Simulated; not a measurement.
# TlTi3B, r2SCAN: a self-consistent calculation at fixed positions

Program: an electronic-structure code (development build), plane waves with its own PAW datasets. The cell is a known structure type with other elements put in, then strained and with its atoms displaced. It was generated, and needn't be a real material.

## Input

Lengths are in Å, energies in eV and positions fractional. Keys for the starting density, mixing and convergence are left out.

```yaml
crystal:
  lattice:
    - [4.398324, -0.045209, -0.002651]
    - [-0.045209, 4.383786, -0.030823]
    - [-0.002651, -0.030823, 4.375326]
  atoms:
    - { symbol: Tl, position: [0.012124, 0.002811, 0.004573] }
    - { symbol: Ti, position: [0.995694, 0.500292, 0.502286] }
    - { symbol: Ti, position: [0.501294, 0.006925, 0.49799] }
    - { symbol: Ti, position: [0.487431, 0.503597, 0.002376] }
    - { symbol: B, position: [0.501333, 0.502195, 0.503231] }
kpoints:
  mp_grid: { grid: [4, 4, 4], shift: [0.5, 0.0, 0.0] }
magnetization:
  spin_polarized: false
scf:
  occupations: { method: fermi_dirac }
  lower_state_search: "off"
hamiltonian:
  pseudopotentials: { kind: paw }
  xc: r2scan
basis:
  ecutwfc: 500
```

## Result

- Free energy: -19130.0613 eV per cell, -3826.0123 eV per atom (its zero depends on the PAW datasets)
- Energy extrapolated to zero smearing: -19129.9997 eV per cell
- Valence electrons: 52
- k-points at the start of the run: 32
- Spin: not polarised

Electrons near each atom are the smooth valence density's integral over a sphere (radii in Å: Tl 1.40, Ti 1.40, B 1.15). The spheres may overlap, only waves up to 11 Å⁻¹ are summed, and the values aren't ionic charges.

| Atom | Electrons |
|---|---|
| Tl 1 | 11.48 |
| Ti 2 | 10.87 |
| Ti 3 | 10.88 |
| Ti 4 | 10.89 |
| B 5 | 3.19 |

Long-wave Fourier components of the smooth valence density, as its integral over the cell times exp(-iG·r), in electrons:

| h k l | d, Å | Re | Im |
|---|---|---|---|
| 1 0 0 | 4.398 | -2.00 | -1.11 |
| 0 1 0 | 4.383 | -2.00 | -0.32 |
| 0 0 1 | 4.375 | -1.99 | -0.35 |
| 1 -1 0 | 3.137 | 1.40 | -0.14 |
| 0 1 -1 | 3.118 | 1.43 | 0.67 |
| 1 0 -1 | 3.104 | 1.43 | -1.49 |
| 1 0 1 | 3.099 | 1.37 | -1.34 |
| 0 1 1 | 3.075 | 1.37 | 0.00 |
| 1 1 0 | 3.073 | 1.34 | -0.08 |
| 1 -1 1 | 2.560 | 23.4 | 0.47 |
| 1 -1 -1 | 2.538 | 23.2 | 0.95 |
| 1 1 -1 | 2.527 | 23.1 | -0.07 |
| 1 1 1 | 2.502 | 22.8 | -0.54 |
| 2 0 0 | 2.199 | 21.1 | 0.34 |

This state isn't known to be the ground state.
